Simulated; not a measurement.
# ThBa2Cu2S5, LDA: a self-consistent calculation at fixed positions

Program: an electronic-structure code (development build), plane waves with its own PAW datasets. The cell is strained, with displaced atoms. It was generated, and needn't be a real material.

## Input

Lengths are in Å, energies in eV and positions fractional. Keys for the starting density, mixing and convergence are left out.

```yaml
crystal:
  lattice:
    - [-0.005102, 4.091519, -0.042552]
    - [6.794729, -2.054165, -0.062436]
    - [-2.599108, 2.136108, -8.25813]
  atoms:
    - { symbol: Th, position: [0.005911, 0.995584, 0.997854] }
    - { symbol: Ba, position: [0.178882, 0.671439, 0.322561] }
    - { symbol: Ba, position: [0.799232, 0.334557, 0.696314] }
    - { symbol: Cu, position: [0.557457, 0.805471, 0.710223] }
    - { symbol: Cu, position: [0.439924, 0.201193, 0.296559] }
    - { symbol: S, position: [0.137121, 0.978922, 0.694852] }
    - { symbol: S, position: [0.865645, 0.021145, 0.317121] }
    - { symbol: S, position: [0.390686, 0.710781, 0.923744] }
    - { symbol: S, position: [0.613838, 0.308458, 0.081251] }
    - { symbol: S, position: [0.48593, 0.490817, 0.500153] }
kpoints:
  mp_grid: { grid: [5, 3, 2], shift: [0.5, 0.0, 0.5] }
magnetization:
  spin_polarized: false
scf:
  occupations: { method: fermi_dirac }
  lower_state_search: "off"
hamiltonian:
  pseudopotentials: { kind: paw }
  xc: lda
basis:
  ecutwfc: 420
```

## Result

- Free energy: -41906.5851 eV per cell, -4190.6585 eV per atom (its zero depends on the PAW datasets)
- Energy extrapolated to zero smearing: -41906.5846 eV per cell
- Valence electrons: 100
- k-points at the start of the run: 15
- Spin: not polarised

Electrons near each atom are the smooth valence density's integral over a sphere (radii in Å: Th 1.40, Ba 1.40, Cu 1.40, S 1.32). The spheres may overlap, only waves up to 11 Å⁻¹ are summed, and the values aren't ionic charges.

| Atom | Electrons |
|---|---|
| Th 1 | 8.70 |
| Ba 2 | 7.39 |
| Ba 3 | 7.37 |
| Cu 4 | 18.91 |
| Cu 5 | 18.91 |
| S 6 | 5.49 |
| S 7 | 5.42 |
| S 8 | 5.53 |
| S 9 | 5.41 |
| S 10 | 5.49 |

Long-wave Fourier components of the smooth valence density, as the integral over the cell of the density times exp(-iG·r), in electrons:

| h k l | d, Å | Re | Im |
|---|---|---|---|
| 0 0 1 | 8.267 | -6.17 | 0.71 |
| 0 1 0 | 6.503 | 15.0 | 0.02 |
| 0 1 -1 | 6.027 | 33.3 | -0.11 |
| 0 1 1 | 4.516 | -20.6 | 1.64 |
| 0 0 2 | 4.133 | -26.4 | 2.57 |
| 0 1 -2 | 4.059 | -13.8 | -0.42 |
| 1 -1 1 | 3.888 | -25.6 | -0.91 |
| 1 0 0 | 3.860 | -24.9 | -0.50 |
| 1 0 1 | 3.746 | -2.90 | 0.05 |
| 1 -1 0 | 3.707 | 2.23 | -1.21 |
| 0 2 -1 | 3.376 | 27.2 | 0.16 |
| 1 -1 2 | 3.356 | 15.0 | -0.02 |
| 1 0 -1 | 3.292 | 19.5 | 1.13 |
| 0 2 0 | 3.252 | -19.4 | 2.39 |

This state isn't known to be the ground state.
